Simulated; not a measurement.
# PbGeS4Li2, a composed functional: a self-consistent calculation at fixed positions

Program: an electronic-structure code (development build), plane waves with its own PAW datasets. The cell is strained, with displaced atoms. It was generated, and needn't be a real material.

## Input

Lengths are in Å, energies in eV and positions fractional. Keys for the starting density, mixing and convergence are left out.

```yaml
crystal:
  lattice:
    - [-3.218251, 3.197442, 3.902964]
    - [3.197854, -3.101053, 3.804808]
    - [3.288729, 3.171532, -3.821951]
  atoms:
    - { symbol: Pb, position: [0.001663, 0.974337, 0.99642] }
    - { symbol: Ge, position: [0.515069, 0.518162, 0.014539] }
    - { symbol: S, position: [0.455008, 0.447135, 0.587685] }
    - { symbol: S, position: [0.528673, 0.134535, 0.98563] }
    - { symbol: S, position: [0.8687, 0.871812, 0.4154] }
    - { symbol: S, position: [0.136287, 0.540777, 0.987701] }
    - { symbol: Li, position: [0.747007, 0.243478, 0.504088] }
    - { symbol: Li, position: [0.23206, 0.760037, 0.494489] }
kpoints:
  mp_grid: { grid: [2, 2, 2], shift: [0, 0, 0] }
magnetization:
  spin_polarized: false
scf:
  occupations: { method: gaussian, width: 0.2863 }
hamiltonian:
  pseudopotentials: { kind: paw }
  xc: { exchange: pbe, correlation: pbe, exx: { coeff: 0.272 } }
basis:
  ecutwfc: 420
```

## Result

The hybrid ran on the mesh above. Its free energy and density were then corrected to a 4×4×4 mesh, by adding the change that a PBE run showed between the two meshes.

- Free energy: -20230.6388 eV per cell, -2528.8299 eV per atom (its zero depends on the PAW datasets)
- Valence electrons: 58
- k-points at the start of the run: 8
- Spin: not polarised

Electrons near each atom are the smooth valence density's integral over a sphere (radii in Å: Pb 1.40, Ge 1.40, S 1.32, Li 1.40). The spheres may overlap, only waves up to 11 Å⁻¹ are summed, and the values aren't ionic charges.

| Atom | Electrons |
|---|---|
| Pb 1 | 11.79 |
| Ge 2 | 13.37 |
| S 3 | 5.38 |
| S 4 | 5.42 |
| S 5 | 5.44 |
| S 6 | 5.42 |
| Li 7 | 2.97 |
| Li 8 | 2.94 |

Long-wave Fourier components of the smooth valence density, as its integral over the cell times exp(-iG·r), in electrons:

| h k l | d, Å | Re | Im |
|---|---|---|---|
| 1 0 -1 | 4.976 | -4.16 | -0.68 |
| 1 0 0 | 4.970 | -3.63 | 0.47 |
| 0 1 0 | 4.948 | -3.46 | 2.54 |
| 0 1 -1 | 4.848 | -4.64 | 1.83 |
| 0 0 1 | 4.594 | 18.3 | -0.02 |
| 1 -1 0 | 4.494 | 18.5 | -2.20 |
| 1 1 -1 | 3.853 | 9.41 | -0.20 |
| 1 -1 -1 | 3.243 | 11.4 | 0.10 |
| 1 -1 1 | 3.183 | 11.8 | -1.98 |
| 1 1 0 | 2.973 | 19.8 | 8.13 |
| 2 0 -1 | 2.957 | 20.0 | -9.13 |
| 1 1 -2 | 2.932 | 20.5 | 9.43 |
| 0 2 -1 | 2.894 | 19.3 | -7.69 |
| 0 1 1 | 2.733 | -1.18 | -0.86 |

This state isn't known to be the ground state.
